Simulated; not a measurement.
# VO, PBE: a self-consistent calculation at fixed positions

Program: an electronic-structure code (development build), plane waves with its own PAW datasets. The system is an isolated atom, molecule or cluster in a periodic box.

## Input

Lengths are in Å, energies in eV and positions fractional. Keys for the starting density, mixing and convergence are left out.

```yaml
crystal:
  lattice:
    - [9.471322, 0.0, 0.0]
    - [0.0, 8.341766, 0.0]
    - [0.0, 0.0, 10.460831]
  atoms:
    - { symbol: V, position: [0.394045, 0.735689, 0.244249] }
    - { symbol: O, position: [0.225264, 0.800179, 0.097891] }
kpoints:
  mp_grid: { grid: [1, 1, 1], shift: [0.0, 0.0, 0.0] }
magnetization:
  spin_polarized: false
scf:
  occupations: { method: fermi_dirac }
  lower_state_search: "off"
hamiltonian:
  pseudopotentials: { kind: paw }
  xc: pbe
basis:
  ecutwfc: 420
```

## Result

- Free energy: -3470.9087 eV per cell, -1735.4543 eV per atom (its zero depends on the PAW datasets)
- Energy extrapolated to zero smearing: -3470.6711 eV per cell
- Valence electrons: 19
- k-points at the start of the run: 1
- Spin: not polarised

Electrons near each atom are the smooth valence density's integral over a sphere (radii in Å: V 1.40, O 0.95). The spheres may overlap, only waves up to 11 Å⁻¹ are summed, and the values aren't ionic charges.

| Atom | Electrons |
|---|---|
| V 1 | 11.44 |
| O 2 | 5.25 |

Long-wave Fourier components of the smooth valence density, as its integral over the cell times exp(-iG·r), in electrons:

| h k l | d, Å | Re | Im |
|---|---|---|---|
| 0 0 1 | 10.461 | 5.63 | -15.6 |
| 1 0 0 | 9.471 | -8.31 | -13.6 |
| 0 1 0 | 8.342 | 0.89 | 17.4 |
| 1 0 1 | 7.021 | -10.2 | 3.25 |
| 1 0 -1 | 7.021 | 10.9 | -13.5 |
| 0 1 1 | 6.522 | 15.9 | 4.98 |
| 0 1 -1 | 6.522 | -13.0 | 5.17 |
| 1 1 0 | 6.260 | 13.5 | -8.99 |
| 1 -1 0 | 6.260 | -11.4 | 6.62 |
| 1 1 1 | 5.372 | -3.41 | -11.7 |
| 1 1 -1 | 5.372 | 13.1 | 9.53 |
| 1 -1 1 | 5.372 | 3.10 | 7.18 |
| 1 -1 -1 | 5.372 | -11.8 | -10.6 |
| 0 0 2 | 5.230 | -8.77 | -6.22 |

This state isn't known to be the ground state.
